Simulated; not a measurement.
# Sn2Sb4S8Cl2, PBE: a self-consistent calculation at fixed positions

Program: an electronic-structure code (development build), plane waves with its own PAW datasets. The cell is a known structure type with other elements put in, at an estimated volume. It was generated, and needn't be a real material.

## Input

Lengths are in Å, energies in eV and positions fractional. Keys for the starting density, mixing and convergence are left out.

```yaml
crystal:
  lattice:
    - [0.0, 3.828767, 0.0]
    - [9.988754, -1.914383, 0.0]
    - [-4.368873, 1.914383, -10.084508]
  atoms:
    - { symbol: Sn, position: [0.33668, 0.10714, 0.43378] }
    - { symbol: Sn, position: [0.66332, 0.89286, 0.56622] }
    - { symbol: Sb, position: [0.04659, 0.31008, 0.2169] }
    - { symbol: Sb, position: [0.95341, 0.68992, 0.7831] }
    - { symbol: Sb, position: [0.70494, 0.31292, 0.90304] }
    - { symbol: Sb, position: [0.29506, 0.68708, 0.09696] }
    - { symbol: S, position: [0.2123, 0.0764, 0.6518] }
    - { symbol: S, position: [0.7877, 0.9236, 0.3482] }
    - { symbol: S, position: [0.3195, 0.5075, 0.8685] }
    - { symbol: S, position: [0.6805, 0.4925, 0.1315] }
    - { symbol: S, position: [0.1013, 0.1779, 0.9753] }
    - { symbol: S, position: [0.8987, 0.8221, 0.0247] }
    - { symbol: S, position: [0.4634, 0.139, 0.2122] }
    - { symbol: S, position: [0.5366, 0.861, 0.7878] }
    - { symbol: Cl, position: [0.89602, 0.32676, 0.53472] }
    - { symbol: Cl, position: [0.10398, 0.67324, 0.46528] }
kpoints:
  mp_grid: { grid: [5, 2, 2], shift: [0.5, 0.0, 0.0] }
magnetization:
  spin_polarized: false
scf:
  occupations: { method: fermi_dirac }
  lower_state_search: "off"
hamiltonian:
  pseudopotentials: { kind: paw }
  xc: pbe
basis:
  ecutwfc: 420
```

## Result

- Free energy: -47367.1063 eV per cell, -2960.4441 eV per atom (its zero depends on the PAW datasets)
- Energy extrapolated to zero smearing: -47366.9962 eV per cell
- Valence electrons: 150
- k-points at the start of the run: 12
- Spin: not polarised

Electrons near each atom are the smooth valence density's integral over a sphere (radii in Å: Sn 1.40, Sb 1.40, S 1.32, Cl 1.28). The spheres may overlap, only waves up to 11 Å⁻¹ are summed, and the values aren't ionic charges.

| Atom | Electrons |
|---|---|
| Sn 1 | 12.23 |
| Sn 2 | 12.23 |
| Sb 3 | 12.99 |
| Sb 4 | 12.99 |
| Sb 5 | 12.97 |
| Sb 6 | 12.97 |
| S 7 | 5.37 |
| S 8 | 5.37 |
| S 9 | 5.33 |
| S 10 | 5.33 |
| S 11 | 5.33 |
| S 12 | 5.33 |
| S 13 | 5.33 |
| S 14 | 5.33 |
| Cl 15 | 6.17 |
| Cl 16 | 6.17 |

Long-wave Fourier components of the smooth valence density, as its integral over the cell times exp(-iG·r), in electrons:

| h k l | d, Å | Re | Im |
|---|---|---|---|
| 0 0 1 | 10.085 | 6.72 | 0.00 |
| 0 1 0 | 9.166 | 3.86 | 0.00 |
| 0 1 -1 | 8.725 | -12.6 | 0.00 |
| 0 1 1 | 5.741 | -42.5 | 0.00 |
| 0 1 -2 | 5.421 | -4.19 | 0.00 |
| 0 0 2 | 5.042 | 8.31 | 0.00 |
| 0 2 -1 | 4.985 | -13.1 | 0.00 |
| 0 2 0 | 4.583 | -27.3 | 0.00 |
| 0 2 -2 | 4.363 | -0.86 | 0.00 |
| 0 1 2 | 3.822 | 19.5 | 0.00 |
| 1 -1 1 | 3.740 | 8.75 | 0.00 |
| 1 0 0 | 3.740 | 8.74 | 0.00 |
| 0 1 -3 | 3.661 | -18.3 | 0.00 |
| 0 2 1 | 3.660 | -19.9 | 0.00 |

This state isn't known to be the ground state.
